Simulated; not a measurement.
# Nb4S8Ga, r2SCAN: a self-consistent calculation at fixed positions

Program: an electronic-structure code (development build), plane waves with its own PAW datasets. The cell is a known structure type with other elements put in, at an estimated volume. It was generated, and needn't be a real material.

## Input

Lengths are in Å, energies in eV and positions fractional. Keys for the starting density, mixing and convergence are left out.

```yaml
crystal:
  lattice:
    - [0.0, 5.01841, 5.01841]
    - [5.01841, 0.0, 5.01841]
    - [5.01841, 5.01841, 0.0]
  atoms:
    - { symbol: Nb, position: [0.3969, 0.3969, 0.3969] }
    - { symbol: Nb, position: [0.8093, 0.3969, 0.3969] }
    - { symbol: Nb, position: [0.3969, 0.3969, 0.8093] }
    - { symbol: Nb, position: [0.3969, 0.8093, 0.3969] }
    - { symbol: S, position: [0.6357, 0.6357, 0.6357] }
    - { symbol: S, position: [0.0929, 0.6357, 0.6357] }
    - { symbol: S, position: [0.6357, 0.6357, 0.0929] }
    - { symbol: S, position: [0.6357, 0.0929, 0.6357] }
    - { symbol: S, position: [0.1344, 0.1344, 0.1344] }
    - { symbol: S, position: [0.5968, 0.1344, 0.1344] }
    - { symbol: S, position: [0.1344, 0.1344, 0.5968] }
    - { symbol: S, position: [0.1344, 0.5968, 0.1344] }
    - { symbol: Ga, position: [0.0, 0.0, 0.0] }
kpoints:
  mp_grid: { grid: [3, 3, 3], shift: [0.0, 0.0, 0.0] }
magnetization:
  spin_polarized: false
scf:
  occupations: { method: fermi_dirac }
  lower_state_search: "off"
hamiltonian:
  pseudopotentials: { kind: paw }
  xc: r2scan
basis:
  ecutwfc: 500
```

## Result

- Free energy: -29306.7884 eV per cell, -2254.3683 eV per atom (its zero depends on the PAW datasets)
- Energy extrapolated to zero smearing: -29306.6917 eV per cell
- Valence electrons: 113
- k-points at the start of the run: 4
- Spin: not polarised

Electrons near each atom are the smooth valence density's integral over a sphere (radii in Å: Nb 1.40, S 1.32, Ga 1.40). The spheres may overlap, only waves up to 11 Å⁻¹ are summed, and the values aren't ionic charges.

| Atom | Electrons |
|---|---|
| Nb 1 | 11.41 |
| Nb 2 | 11.41 |
| Nb 3 | 11.41 |
| Nb 4 | 11.41 |
| S 5 | 5.49 |
| S 6 | 5.49 |
| S 7 | 5.49 |
| S 8 | 5.49 |
| S 9 | 5.44 |
| S 10 | 5.44 |
| S 11 | 5.44 |
| S 12 | 5.44 |
| Ga 13 | 12.15 |

Long-wave Fourier components of the smooth valence density, as its integral over the cell times exp(-iG·r), in electrons:

| h k l | d, Å | Re | Im |
|---|---|---|---|
| 0 0 1 | 5.795 | -9.98 | -9.07 |
| 0 1 0 | 5.795 | -9.98 | -9.07 |
| 1 0 0 | 5.795 | -9.98 | -9.07 |
| 1 1 1 | 5.795 | -9.98 | 9.07 |
| 0 1 1 | 5.018 | 17.5 | 0.00 |
| 1 0 1 | 5.018 | 17.5 | 0.00 |
| 1 1 0 | 5.018 | 17.5 | 0.00 |
| 0 1 -1 | 3.549 | 12.5 | 0.00 |
| 1 0 -1 | 3.549 | 12.5 | 0.00 |
| 1 1 2 | 3.549 | 12.5 | 0.00 |
| 1 2 1 | 3.549 | 12.5 | 0.00 |
| 1 -1 0 | 3.549 | 12.5 | 0.00 |
| 2 1 1 | 3.549 | 12.5 | 0.00 |
| 0 1 2 | 3.026 | 15.2 | -9.28 |

This state isn't known to be the ground state.
